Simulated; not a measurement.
# Er2S4Rb2, PBE: a self-consistent calculation at fixed positions

Program: an electronic-structure code (development build), plane waves with its own PAW datasets. The cell is strained, with displaced atoms. It was generated, and needn't be a real material.

## Input

Lengths are in Å, energies in eV and positions fractional. Keys for the starting density, mixing and convergence are left out.

```yaml
crystal:
  lattice:
    - [6.10004, 3.531623, 0.003105]
    - [-2.031186, 3.52788, 0.004662]
    - [-0.00255, -2.343226, 7.689714]
  atoms:
    - { symbol: Er, position: [0.270993, 0.72691, 0.457757] }
    - { symbol: Er, position: [0.732235, 0.272057, 0.49663] }
    - { symbol: S, position: [0.088485, 0.326223, 0.738672] }
    - { symbol: S, position: [0.633364, 0.854684, 0.703426] }
    - { symbol: S, position: [0.377212, 0.151392, 0.314029] }
    - { symbol: S, position: [0.872675, 0.659608, 0.312221] }
    - { symbol: Rb, position: [0.993281, 0.995481, 0.026986] }
    - { symbol: Rb, position: [0.48219, 0.549179, 0.993986] }
kpoints:
  mp_grid: { grid: [3, 5, 3], shift: [0.5, 0.0, 0.5] }
magnetization:
  spin_polarized: false
scf:
  occupations: { method: fermi_dirac }
  lower_state_search: "off"
hamiltonian:
  pseudopotentials: { kind: paw }
  xc: pbe
basis:
  ecutwfc: 420
```

## Result

- Free energy: -34326.8661 eV per cell, -4290.8583 eV per atom (its zero depends on the PAW datasets)
- Energy extrapolated to zero smearing: -34326.2665 eV per cell
- Valence electrons: 86
- k-points at the start of the run: 23
- Spin: not polarised

Electrons near each atom are the smooth valence density's integral over a sphere (radii in Å: Er 1.40, S 1.32, Rb 1.40). The spheres may overlap, only waves up to 11 Å⁻¹ are summed, and the values aren't ionic charges.

| Atom | Electrons |
|---|---|
| Er 1 | 20.00 |
| Er 2 | 19.94 |
| S 3 | 5.16 |
| S 4 | 5.30 |
| S 5 | 5.54 |
| S 6 | 5.34 |
| Rb 7 | 7.51 |
| Rb 8 | 7.48 |

Long-wave Fourier components of the smooth valence density, as its integral over the cell times exp(-iG·r), in electrons:

| h k l | d, Å | Re | Im |
|---|---|---|---|
| 0 0 1 | 7.692 | -30.5 | -6.06 |
| 1 0 0 | 6.969 | -3.86 | 0.81 |
| 1 0 -1 | 5.600 | 10.4 | -2.43 |
| 1 0 1 | 4.817 | 0.03 | -1.57 |
| 0 1 0 | 3.938 | -3.74 | 1.57 |
| 0 1 -1 | 3.933 | -0.38 | 1.90 |
| 0 0 2 | 3.846 | 29.1 | 10.5 |
| 1 0 -2 | 3.604 | -13.6 | 3.85 |
| 1 1 -1 | 3.487 | -20.8 | 4.39 |
| 2 0 0 | 3.484 | -19.7 | 2.59 |
| 1 -1 0 | 3.482 | -18.8 | 2.48 |
| 1 1 0 | 3.377 | 28.2 | -1.50 |
| 2 0 -1 | 3.370 | 26.1 | -5.13 |
| 1 -1 1 | 3.367 | 26.8 | 6.33 |

This state isn't known to be the ground state.
